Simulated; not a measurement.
# Zr4Br8, BLYP: a self-consistent calculation at fixed positions

Program: an electronic-structure code (development build), plane waves with its own PAW datasets. The cell is a known structure type with other elements put in, at an estimated volume. It was generated, and needn't be a real material.

## Input

Lengths are in Å, energies in eV and positions fractional. Keys for the starting density, mixing and convergence are left out.

```yaml
crystal:
  lattice:
    - [6.445203, 0.0, 0.0]
    - [-3.222602, 5.58171, 0.0]
    - [0.0, 0.0, 10.527206]
  atoms:
    - { symbol: Zr, position: [0.3333, 0.6667, 0.058] }
    - { symbol: Zr, position: [0.6666, 0.3333, 0.558] }
    - { symbol: Zr, position: [0.3333, 0.6667, 0.442] }
    - { symbol: Zr, position: [0.6667, 0.3334, 0.942] }
    - { symbol: Br, position: [0.833, 0.666, 0.25] }
    - { symbol: Br, position: [0.167, 0.833, 0.75] }
    - { symbol: Br, position: [0.334, 0.167, 0.25] }
    - { symbol: Br, position: [0.167, 0.334, 0.75] }
    - { symbol: Br, position: [0.833, 0.167, 0.25] }
    - { symbol: Br, position: [0.666, 0.833, 0.75] }
    - { symbol: Br, position: [0.0, 0.0, 0.0] }
    - { symbol: Br, position: [0.0, 0.0, 0.5] }
kpoints:
  mp_grid: { grid: [3, 3, 2], shift: [0.0, 0.0, 0.5] }
magnetization:
  spin_polarized: false
scf:
  occupations: { method: fermi_dirac }
  lower_state_search: "off"
hamiltonian:
  pseudopotentials: { kind: paw }
  xc: blyp
basis:
  ecutwfc: 420
```

## Result

- Free energy: -39136.6381 eV per cell, -3261.3865 eV per atom (its zero depends on the PAW datasets)
- Energy extrapolated to zero smearing: -39136.1985 eV per cell
- Valence electrons: 104
- k-points at the start of the run: 6
- Spin: not polarised

Electrons near each atom are the smooth valence density's integral over a sphere (radii in Å: Zr 1.40, Br 1.40). The spheres may overlap, only waves up to 11 Å⁻¹ are summed, and the values aren't ionic charges.

| Atom | Electrons |
|---|---|
| Zr 1 | 9.60 |
| Zr 2 | 9.60 |
| Zr 3 | 9.60 |
| Zr 4 | 9.60 |
| Br 5 | 5.96 |
| Br 6 | 5.96 |
| Br 7 | 5.96 |
| Br 8 | 5.96 |
| Br 9 | 5.96 |
| Br 10 | 5.96 |
| Br 11 | 5.98 |
| Br 12 | 5.98 |

Long-wave Fourier components of the smooth valence density, as its integral over the cell times exp(-iG·r), in electrons:

| h k l | d, Å | Re | Im |
|---|---|---|---|
| 1 -1 0 | 5.582 | -2.05 | -0.01 |
| 0 1 0 | 5.582 | -2.04 | 0.00 |
| 1 0 0 | 5.582 | -2.04 | 0.00 |
| 0 0 2 | 5.264 | 5.50 | 0.00 |
| 1 -1 1 | 4.931 | 1.72 | 0.00 |
| 1 -1 -1 | 4.931 | -1.72 | 0.00 |
| 0 1 1 | 4.931 | 1.71 | 0.00 |
| 0 1 -1 | 4.931 | -1.72 | 0.00 |
| 1 0 1 | 4.931 | -1.71 | 0.00 |
| 1 0 -1 | 4.931 | 1.72 | 0.00 |
| 1 -1 2 | 3.829 | -6.75 | 0.00 |
| 1 -1 -2 | 3.829 | -6.75 | 0.00 |
| 0 1 2 | 3.829 | -6.75 | 0.00 |
| 0 1 -2 | 3.829 | -6.75 | 0.00 |

This state isn't known to be the ground state.
